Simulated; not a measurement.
# F3RbCd, r2SCAN: a self-consistent calculation at fixed positions

Program: an electronic-structure code (development build), plane waves with its own PAW datasets. The cell is a known structure type with other elements put in, at an estimated volume. It was generated, and needn't be a real material.

## Input

Lengths are in Å, energies in eV and positions fractional. Keys for the starting density, mixing and convergence are left out.

```yaml
crystal:
  lattice:
    - [4.480361, 0.0, 0.0]
    - [0.0, 4.480361, 0.0]
    - [0.0, 0.0, 4.480361]
  atoms:
    - { symbol: F, position: [0.5, 0.0, 0.0] }
    - { symbol: F, position: [0.0, 0.5, 0.0] }
    - { symbol: F, position: [0.0, 0.0, 0.5] }
    - { symbol: Rb, position: [0.5, 0.5, 0.5] }
    - { symbol: Cd, position: [0.0, 0.0, 0.0] }
kpoints:
  mp_grid: { grid: [4, 4, 4], shift: [0.5, 0.5, 0.5] }
magnetization:
  spin_polarized: false
scf:
  occupations: { method: cold, width: 0.1631 }
  lower_state_search: "off"
hamiltonian:
  pseudopotentials: { kind: paw }
  xc: r2scan
basis:
  ecutwfc: 500
```

## Result

- Free energy: -13980.2703 eV per cell, -2796.0541 eV per atom (its zero depends on the PAW datasets)
- Energy extrapolated to zero smearing: -13980.2703 eV per cell
- Valence electrons: 50
- k-points at the start of the run: 4
- Spin: not polarised

Electrons near each atom are the smooth valence density's integral over a sphere (radii in Å: F 0.96, Rb 1.40, Cd 1.40). The spheres may overlap, only waves up to 11 Å⁻¹ are summed, and the values aren't ionic charges.

| Atom | Electrons |
|---|---|
| F 1 | 6.71 |
| F 2 | 6.71 |
| F 3 | 6.71 |
| Rb 4 | 7.45 |
| Cd 5 | 18.60 |

Long-wave Fourier components of the smooth valence density, as its integral over the cell times exp(-iG·r), in electrons:

| h k l | d, Å | Re | Im |
|---|---|---|---|
| 0 0 1 | 4.480 | 16.6 | 0.00 |
| 0 1 0 | 4.480 | 16.6 | 0.00 |
| 1 0 0 | 4.480 | 16.6 | 0.00 |
| 0 1 1 | 3.168 | 12.6 | 0.00 |
| 0 1 -1 | 3.168 | 12.6 | 0.00 |
| 1 0 1 | 3.168 | 12.6 | 0.00 |
| 1 0 -1 | 3.168 | 12.6 | 0.00 |
| 1 1 0 | 3.168 | 12.6 | 0.00 |
| 1 -1 0 | 3.168 | 12.6 | 0.00 |
| 1 1 1 | 2.587 | -6.39 | 0.00 |
| 1 1 -1 | 2.587 | -6.39 | 0.00 |
| 1 -1 1 | 2.587 | -6.39 | 0.00 |
| 1 -1 -1 | 2.587 | -6.39 | 0.00 |
| 0 0 2 | 2.240 | 26.6 | 0.00 |

This state isn't known to be the ground state.
